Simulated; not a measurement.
# ITmSb2O4, PBE: a self-consistent calculation at fixed positions

Program: an electronic-structure code (development build), plane waves with its own PAW datasets. The cell is a known structure type with other elements put in, then strained and with its atoms displaced. It was generated, and needn't be a real material.

## Input

Lengths are in Å, energies in eV and positions fractional. Keys for the starting density, mixing and convergence are left out.

```yaml
crystal:
  lattice:
    - [3.831036, -0.023604, -0.111908]
    - [-0.023604, 3.754201, -0.051792]
    - [-0.275742, -0.127616, 9.557439]
  atoms:
    - { symbol: I, position: [0.004345, 0.936291, 0.49078] }
    - { symbol: Tm, position: [0.015941, 0.01209, 0.985795] }
    - { symbol: Sb, position: [0.553358, 0.528966, 0.759683] }
    - { symbol: Sb, position: [0.493941, 0.482015, 0.259074] }
    - { symbol: O, position: [0.503096, 0.064549, 0.90417] }
    - { symbol: O, position: [0.019378, 0.532338, 0.861566] }
    - { symbol: O, position: [0.534467, 0.036757, 0.098683] }
    - { symbol: O, position: [0.976045, 0.47327, 0.133744] }
kpoints:
  mp_grid: { grid: [5, 5, 2], shift: [0.5, 0.0, 0.0] }
magnetization:
  spin_polarized: false
scf:
  occupations: { method: fermi_dirac }
  lower_state_search: "off"
hamiltonian:
  pseudopotentials: { kind: paw }
  xc: pbe
basis:
  ecutwfc: 420
```

## Result

- Free energy: -35662.6645 eV per cell, -4457.8331 eV per atom (its zero depends on the PAW datasets)
- Energy extrapolated to zero smearing: -35662.4637 eV per cell
- Valence electrons: 94
- k-points at the start of the run: 26
- Spin: not polarised

Electrons near each atom are the smooth valence density's integral over a sphere (radii in Å: I 1.40, Tm 1.40, Sb 1.40, O 0.95). The spheres may overlap, only waves up to 11 Å⁻¹ are summed, and the values aren't ionic charges.

| Atom | Electrons |
|---|---|
| I 1 | 15.09 |
| Tm 2 | 21.47 |
| Sb 3 | 13.03 |
| Sb 4 | 12.82 |
| O 5 | 5.74 |
| O 6 | 5.79 |
| O 7 | 5.65 |
| O 8 | 5.64 |

Long-wave Fourier components of the smooth valence density, as its integral over the cell times exp(-iG·r), in electrons:

| h k l | d, Å | Re | Im |
|---|---|---|---|
| 0 0 1 | 9.543 | 23.1 | 0.99 |
| 0 0 2 | 4.771 | 11.6 | 7.51 |
| 1 0 0 | 3.826 | 9.72 | 2.21 |
| 0 1 0 | 3.753 | 7.95 | 1.09 |
| 1 0 -1 | 3.625 | 6.04 | -1.65 |
| 0 1 -1 | 3.526 | 11.2 | -8.73 |
| 1 0 1 | 3.482 | 2.32 | 1.34 |
| 0 1 1 | 3.460 | 4.37 | -7.19 |
| 0 0 3 | 3.181 | -5.07 | 2.17 |
| 1 0 -2 | 3.074 | 36.8 | -5.98 |
| 0 1 -2 | 2.990 | 47.2 | -0.54 |
| 0 1 2 | 2.911 | 43.8 | 2.63 |
| 1 0 2 | 2.903 | 39.3 | -1.99 |
| 1 -1 0 | 2.698 | 22.7 | -7.86 |

This state isn't known to be the ground state.
